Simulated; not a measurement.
# Ca8N4H4, r2SCAN: a self-consistent calculation at fixed positions

Program: an electronic-structure code (development build), plane waves with its own PAW datasets. The cell matches entry 4030718 of the Crystallography Open Database, at 0.987 times its volume per atom.

## Input

Lengths are in Å, energies in eV and positions fractional. Keys for the starting density, mixing and convergence are left out.

```yaml
crystal:
  lattice:
    - [0.0, 5.046521, 5.046521]
    - [5.046521, 0.0, 5.046521]
    - [5.046521, 5.046521, 0.0]
  atoms:
    - { symbol: Ca, position: [0.23899, 0.23899, 0.23899] }
    - { symbol: Ca, position: [0.21697, 0.76101, 0.76101] }
    - { symbol: Ca, position: [0.23899, 0.23899, 0.78303] }
    - { symbol: Ca, position: [0.76101, 0.21697, 0.76101] }
    - { symbol: Ca, position: [0.78303, 0.23899, 0.23899] }
    - { symbol: Ca, position: [0.76101, 0.76101, 0.76101] }
    - { symbol: Ca, position: [0.23899, 0.78303, 0.23899] }
    - { symbol: Ca, position: [0.76101, 0.76101, 0.21697] }
    - { symbol: "N", position: [0.0, 0.0, 0.0] }
    - { symbol: "N", position: [0.5, 0.0, 0.0] }
    - { symbol: "N", position: [0.0, 0.0, 0.5] }
    - { symbol: "N", position: [0.0, 0.5, 0.0] }
    - { symbol: H, position: [0.5, 0.5, 0.5] }
    - { symbol: H, position: [0.0, 0.5, 0.5] }
    - { symbol: H, position: [0.5, 0.5, 0.0] }
    - { symbol: H, position: [0.5, 0.0, 0.5] }
kpoints:
  mp_grid: { grid: [3, 3, 3], shift: [0.0, 0.0, 0.0] }
magnetization:
  spin_polarized: false
scf:
  occupations: { method: cold, width: 0.0298 }
  lower_state_search: "off"
hamiltonian:
  pseudopotentials: { kind: paw }
  xc: r2scan
basis:
  ecutwfc: 500
```

## Result

- Free energy: -16191.5122 eV per cell, -1011.9695 eV per atom (its zero depends on the PAW datasets)
- Energy extrapolated to zero smearing: -16191.5122 eV per cell
- Valence electrons: 104
- k-points at the start of the run: 4
- Spin: not polarised

Electrons near each atom are the smooth valence density's integral over a sphere (radii in Å: Ca 1.40, N 1.02, H 0.66). The spheres may overlap, only waves up to 11 Å⁻¹ are summed, and the values aren't ionic charges.

| Atom | Electrons |
|---|---|
| Ca 1 | 8.60 |
| Ca 2 | 8.60 |
| Ca 3 | 8.60 |
| Ca 4 | 8.60 |
| Ca 5 | 8.60 |
| Ca 6 | 8.60 |
| Ca 7 | 8.60 |
| Ca 8 | 8.60 |
| N 9 | 4.80 |
| N 10 | 4.80 |
| N 11 | 4.80 |
| N 12 | 4.80 |
| H 13 | 0.63 |
| H 14 | 0.63 |
| H 15 | 0.63 |
| H 16 | 0.63 |

Long-wave Fourier components of the smooth valence density, as its integral over the cell times exp(-iG·r), in electrons:

| h k l | d, Å | Re | Im |
|---|---|---|---|
| 0 0 1 | 5.827 | 14.7 | 0.00 |
| 0 1 0 | 5.827 | 14.7 | 0.00 |
| 1 0 0 | 5.827 | 14.7 | 0.00 |
| 1 1 1 | 5.827 | -14.7 | 0.00 |
| 0 1 -1 | 3.568 | 0.86 | 0.00 |
| 1 0 -1 | 3.568 | 0.86 | 0.00 |
| 1 1 2 | 3.568 | -0.86 | 0.00 |
| 1 -1 0 | 3.568 | 0.86 | 0.00 |
| 1 2 1 | 3.568 | -0.86 | 0.00 |
| 2 1 1 | 3.568 | -0.86 | 0.00 |
| 0 1 2 | 3.043 | 4.07 | 0.00 |
| 0 2 1 | 3.043 | 4.07 | 0.00 |
| 1 0 2 | 3.043 | 4.07 | 0.00 |
| 1 1 -1 | 3.043 | -4.07 | 0.00 |

This state isn't known to be the ground state.
